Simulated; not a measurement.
# ReSc, LDA with spin-orbit coupling: a self-consistent calculation at fixed positions

Program: an electronic-structure code (development build), plane waves with its own PAW datasets. The cell is a known structure type with other elements put in, at an estimated volume. It was generated, and needn't be a real material.

## Input

Lengths are in Å, energies in eV and positions fractional. Keys for the starting density, mixing and convergence are left out.

```yaml
crystal:
  lattice:
    - [0.0, 2.587698, 2.587698]
    - [2.587698, 0.0, 2.587698]
    - [2.587698, 2.587698, 0.0]
  atoms:
    - { symbol: Re, position: [0.5, 0.5, 0.5] }
    - { symbol: Sc, position: [0.0, 0.0, 0.0] }
kpoints:
  mp_grid: { grid: [6, 6, 6], shift: [0.0, 0.0, 0.0] }
magnetization:
  noncollinear: true
  spin_orbit: true
scf:
  occupations: { method: fermi_dirac, width: 0.0494 }
hamiltonian:
  pseudopotentials: { kind: paw_fr }
  xc: lda
basis:
  ecutwfc: 420
```

## Result

- Free energy: -12720.0965 eV per cell, -6360.0483 eV per atom (its zero depends on the PAW datasets)
- Energy extrapolated to zero smearing: -12720.0858 eV per cell
- Valence electrons: 26
- k-points at the start of the run: 16
- Spin: spinor wavefunctions, with every site's spin moment under 0.01 μB

Electrons near each atom are the smooth valence density's integral over a sphere (radii in Å: Re 1.40, Sc 1.40). The spheres may overlap, only waves up to 11 Å⁻¹ are summed, and the values aren't ionic charges.

| Atom | Electrons |
|---|---|
| Re 1 | 13.77 |
| Sc 2 | 10.31 |

Long-wave Fourier components of the smooth valence density, as its integral over the cell times exp(-iG·r), in electrons:

| h k l | d, Å | Re | Im |
|---|---|---|---|
| 0 0 1 | 2.988 | -1.83 | 0.00 |
| 0 1 0 | 2.988 | -1.83 | 0.00 |
| 1 0 0 | 2.988 | -1.83 | 0.00 |
| 1 1 1 | 2.988 | -1.83 | 0.00 |
| 0 1 1 | 2.588 | 12.5 | 0.00 |
| 1 0 1 | 2.588 | 12.5 | 0.00 |
| 1 1 0 | 2.588 | 12.5 | 0.00 |
| 0 1 -1 | 1.830 | 7.37 | 0.00 |
| 1 0 -1 | 1.830 | 7.37 | 0.00 |
| 1 1 2 | 1.830 | 7.37 | 0.00 |
| 1 2 1 | 1.830 | 7.37 | 0.00 |
| 1 -1 0 | 1.830 | 7.37 | 0.00 |
| 2 1 1 | 1.830 | 7.37 | 0.00 |
| 0 1 2 | 1.560 | 0.04 | 0.00 |

This state isn't known to be the ground state.
